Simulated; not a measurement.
# Fe4C4O12, PBE +U: a self-consistent calculation at fixed positions

Program: an electronic-structure code (development build), plane waves with its own PAW datasets. The cell matches entry 9015075 of the Crystallography Open Database, at 1.029 times its volume per atom.

## Input

Lengths are in Å, energies in eV and positions fractional. Keys for the starting density, mixing and convergence are left out.

```yaml
crystal:
  lattice:
    - [0.0, 2.65069605, 9.34786821]
    - [-2.295578, -1.32535812, 9.34786821]
    - [2.295578, -1.32535812, 9.34786821]
  atoms:
    - { symbol: Fe, position: [0.0, 0.0, 0.0], spin: 4.0 }
    - { symbol: Fe, position: [0.5, 0.5, 0.5], spin: 4.0 }
    - { symbol: Fe, position: [0.25, 0.25, 0.25], spin: -4.0 }
    - { symbol: Fe, position: [0.75, 0.75, 0.75], spin: -4.0 }
    - { symbol: C, position: [0.125, 0.125, 0.125] }
    - { symbol: C, position: [0.625, 0.625, 0.625] }
    - { symbol: C, position: [0.375, 0.375, 0.375] }
    - { symbol: C, position: [0.875, 0.875, 0.875] }
    - { symbol: O, position: [0.125, 0.8463, 0.4037] }
    - { symbol: O, position: [0.625, 0.3463, 0.9037] }
    - { symbol: O, position: [0.4037, 0.125, 0.8463] }
    - { symbol: O, position: [0.9037, 0.625, 0.3463] }
    - { symbol: O, position: [0.3463, 0.9037, 0.625] }
    - { symbol: O, position: [0.8463, 0.4037, 0.125] }
    - { symbol: O, position: [0.375, 0.6537, 0.0963] }
    - { symbol: O, position: [0.875, 0.1537, 0.5963] }
    - { symbol: O, position: [0.0963, 0.375, 0.6537] }
    - { symbol: O, position: [0.5963, 0.875, 0.1537] }
    - { symbol: O, position: [0.1537, 0.5963, 0.875] }
    - { symbol: O, position: [0.6537, 0.0963, 0.375] }
kpoints:
  mp_grid: { grid: [5, 5, 5], shift: [0.5, 0.5, 0.5] }
magnetization:
  spin_polarized: true
scf:
  occupations: { method: cold, width: 0.2484 }
hamiltonian:
  pseudopotentials: { kind: paw }
  xc: pbe
  hubbard:
    projectors: all-electron-ortho-atomic
    sites: [{ species: Fe, l: d, u_eff: 6.15 }]
basis:
  ecutwfc: 420
```

## Result

- Free energy: -25722.5573 eV per cell, -1286.1279 eV per atom (its zero depends on the PAW datasets)
- Energy extrapolated to zero smearing: -25722.5573 eV per cell
- Valence electrons: 152
- k-points at the start of the run: 63 (the crystal's symmetry wasn't imposed)
- Spin: collinear
- Total spin moment of the cell: about 0.0 μB

Electrons near each atom are the smooth valence density's integral over a sphere (radii in Å: Fe 1.40, C 1.06, O 0.95). The spheres may overlap, only waves up to 11 Å⁻¹ are summed, and the values aren't ionic charges. The spin moments are the program's own, from other spheres that don't overlap.

| Atom | Electrons | Spin moment, μB |
|---|---|---|
| Fe 1 | 15.78 | 3.41 |
| Fe 2 | 15.78 | 3.41 |
| Fe 3 | 15.78 | -3.41 |
| Fe 4 | 15.78 | -3.41 |
| C 5 | 6.06 | 0.00 |
| C 6 | 6.06 | 0.00 |
| C 7 | 6.06 | 0.00 |
| C 8 | 6.06 | 0.00 |
| O 9 | 6.06 | 0.00 |
| O 10 | 6.06 | 0.00 |
| O 11 | 6.06 | 0.00 |
| O 12 | 6.06 | 0.00 |
| O 13 | 6.06 | 0.00 |
| O 14 | 6.06 | 0.00 |
| O 15 | 6.06 | 0.00 |
| O 16 | 6.06 | 0.00 |
| O 17 | 6.06 | 0.00 |
| O 18 | 6.06 | 0.00 |
| O 19 | 6.06 | 0.00 |
| O 20 | 6.06 | 0.00 |

Long-wave Fourier components of the smooth valence density, as its integral over the cell times exp(-iG·r), in electrons:

| h k l | d, Å | Re | Im |
|---|---|---|---|
| 0 1 0 | 3.937 | 0.00 | 0.02 |
| 1 0 0 | 3.937 | 0.00 | -0.03 |
| 1 0 1 | 3.825 | -0.03 | 0.00 |
| 1 1 0 | 3.825 | -0.03 | 0.00 |
| 0 1 1 | 3.825 | 0.06 | 0.00 |
| 1 1 2 | 3.459 | 26.8 | 0.00 |
| 1 2 1 | 3.459 | 27.0 | 0.00 |
| 2 1 1 | 3.459 | 26.9 | 0.00 |
| 1 2 2 | 3.244 | 0.00 | 0.04 |
| 2 2 1 | 3.244 | 0.00 | 0.05 |
| 2 1 2 | 3.244 | 0.00 | -0.09 |
| 2 2 3 | 2.822 | 0.00 | 0.02 |
| 2 3 2 | 2.822 | 0.00 | -0.14 |
| 3 2 2 | 2.822 | 0.00 | 0.12 |

This state isn't known to be the ground state.
